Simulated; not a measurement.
# Rh, r2SCAN: a self-consistent calculation at fixed positions

Program: an electronic-structure code (development build), plane waves with its own PAW datasets. The system is an isolated atom, molecule or cluster in a periodic box.

## Input

Lengths are in Å, energies in eV and positions fractional. Keys for the starting density, mixing and convergence are left out.

```yaml
crystal:
  lattice:
    - [9.18898, 0.0, 0.0]
    - [0.0, 9.240908, 0.0]
    - [0.0, 0.0, 9.428142]
  atoms:
    - { symbol: Rh, position: [0.5, 0.5, 0.5], spin: 3.0 }
kpoints:
  mp_grid: { grid: [1, 1, 1], shift: [0.0, 0.0, 0.0] }
magnetization:
  spin_polarized: true
scf:
  occupations: { method: gaussian, width: 0.0138 }
hamiltonian:
  pseudopotentials: { kind: paw }
  xc: r2scan
basis:
  ecutwfc: 500
```

## Result

- Free energy: -6409.8399 eV per cell, -6409.8399 eV per atom (its zero depends on the PAW datasets)
- Energy extrapolated to zero smearing: -6409.8399 eV per cell
- Valence electrons: 17
- k-points at the start of the run: 1 (the crystal's symmetry wasn't imposed)
- Spin: collinear
- Total spin moment of the cell: about 3.0 μB

Electrons near each atom are the smooth valence density's integral over a sphere (radii in Å: Rh 1.40). The spheres may overlap, only waves up to 11 Å⁻¹ are summed, and the values aren't ionic charges. The spin moments are the program's own, from other spheres that don't overlap.

| Atom | Electrons | Spin moment, μB |
|---|---|---|
| Rh 1 | 15.59 | 2.99 |

Long-wave Fourier components of the smooth valence density, as its integral over the cell times exp(-iG·r), in electrons:

| h k l | d, Å | Re | Im |
|---|---|---|---|
| 0 0 1 | 9.428 | -16.1 | 0.00 |
| 0 1 0 | 9.241 | -16.0 | 0.00 |
| 1 0 0 | 9.189 | -16.0 | 0.00 |
| 0 1 1 | 6.599 | 15.2 | 0.00 |
| 0 1 -1 | 6.599 | 15.2 | 0.00 |
| 1 0 1 | 6.580 | 15.2 | 0.00 |
| 1 0 -1 | 6.580 | 15.2 | 0.00 |
| 1 1 0 | 6.516 | 15.2 | 0.00 |
| 1 -1 0 | 6.516 | 15.2 | 0.00 |
| 1 1 1 | 5.360 | -14.4 | 0.00 |
| 1 1 -1 | 5.360 | -14.4 | 0.00 |
| 1 -1 1 | 5.360 | -14.4 | 0.00 |
| 1 -1 -1 | 5.360 | -14.4 | 0.00 |
| 0 0 2 | 4.714 | 13.8 | 0.00 |

This state isn't known to be the ground state.
